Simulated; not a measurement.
# Hf2Au4, PBE with spin-orbit coupling: a self-consistent calculation at fixed positions

Program: an electronic-structure code (development build), plane waves with its own PAW datasets. The cell is a known structure type with other elements put in, at an estimated volume. It was generated, and needn't be a real material.

## Input

Lengths are in Å, energies in eV and positions fractional. Keys for the starting density, mixing and convergence are left out.

```yaml
crystal:
  lattice:
    - [0.0, 3.916197, 3.916197]
    - [3.916197, 0.0, 3.916197]
    - [3.916197, 3.916197, 0.0]
  atoms:
    - { symbol: Hf, position: [0.0, 0.0, 0.0] }
    - { symbol: Hf, position: [0.25, 0.25, 0.25] }
    - { symbol: Au, position: [0.625, 0.625, 0.625] }
    - { symbol: Au, position: [0.125, 0.625, 0.625] }
    - { symbol: Au, position: [0.625, 0.625, 0.125] }
    - { symbol: Au, position: [0.625, 0.125, 0.625] }
kpoints:
  mp_grid: { grid: [4, 4, 4], shift: [0.0, 0.0, 0.0] }
magnetization:
  noncollinear: true
  spin_orbit: true
scf:
  occupations: { method: fermi_dirac }
hamiltonian:
  pseudopotentials: { kind: paw_fr }
  xc: pbe
basis:
  ecutwfc: 420
```

## Result

- Free energy: -84227.8193 eV per cell, -14037.9699 eV per atom (its zero depends on the PAW datasets)
- Energy extrapolated to zero smearing: -84227.6569 eV per cell
- Valence electrons: 128
- k-points at the start of the run: 8
- Spin: spinor wavefunctions, with every site's spin moment under 0.01 μB

Electrons near each atom are the smooth valence density's integral over a sphere (radii in Å: Hf 1.40, Au 1.40). The spheres may overlap, only waves up to 11 Å⁻¹ are summed, and the values aren't ionic charges.

| Atom | Electrons |
|---|---|
| Hf 1 | 23.64 |
| Hf 2 | 23.64 |
| Au 3 | 17.93 |
| Au 4 | 17.93 |
| Au 5 | 17.93 |
| Au 6 | 17.93 |

Long-wave Fourier components of the smooth valence density, as its integral over the cell times exp(-iG·r), in electrons:

| h k l | d, Å | Re | Im |
|---|---|---|---|
| 0 0 1 | 4.522 | -0.24 | 0.24 |
| 0 1 0 | 4.522 | -0.24 | 0.24 |
| 1 0 0 | 4.522 | -0.24 | 0.24 |
| 1 1 1 | 4.522 | -0.24 | -0.24 |
| 0 1 -1 | 2.769 | 32.6 | 0.00 |
| 1 0 -1 | 2.769 | 32.6 | 0.00 |
| 1 1 2 | 2.769 | 32.6 | 0.00 |
| 1 2 1 | 2.769 | 32.6 | 0.00 |
| 1 -1 0 | 2.769 | 32.6 | 0.00 |
| 2 1 1 | 2.769 | 32.6 | 0.00 |
| 0 1 2 | 2.362 | 27.1 | 27.1 |
| 0 2 1 | 2.362 | 27.1 | 27.1 |
| 1 0 2 | 2.362 | 27.1 | 27.1 |
| 1 1 -1 | 2.362 | 27.1 | -27.1 |

A later search on this cell and these settings reached a state 9.9 meV per atom lower, so the state above isn't the ground state.
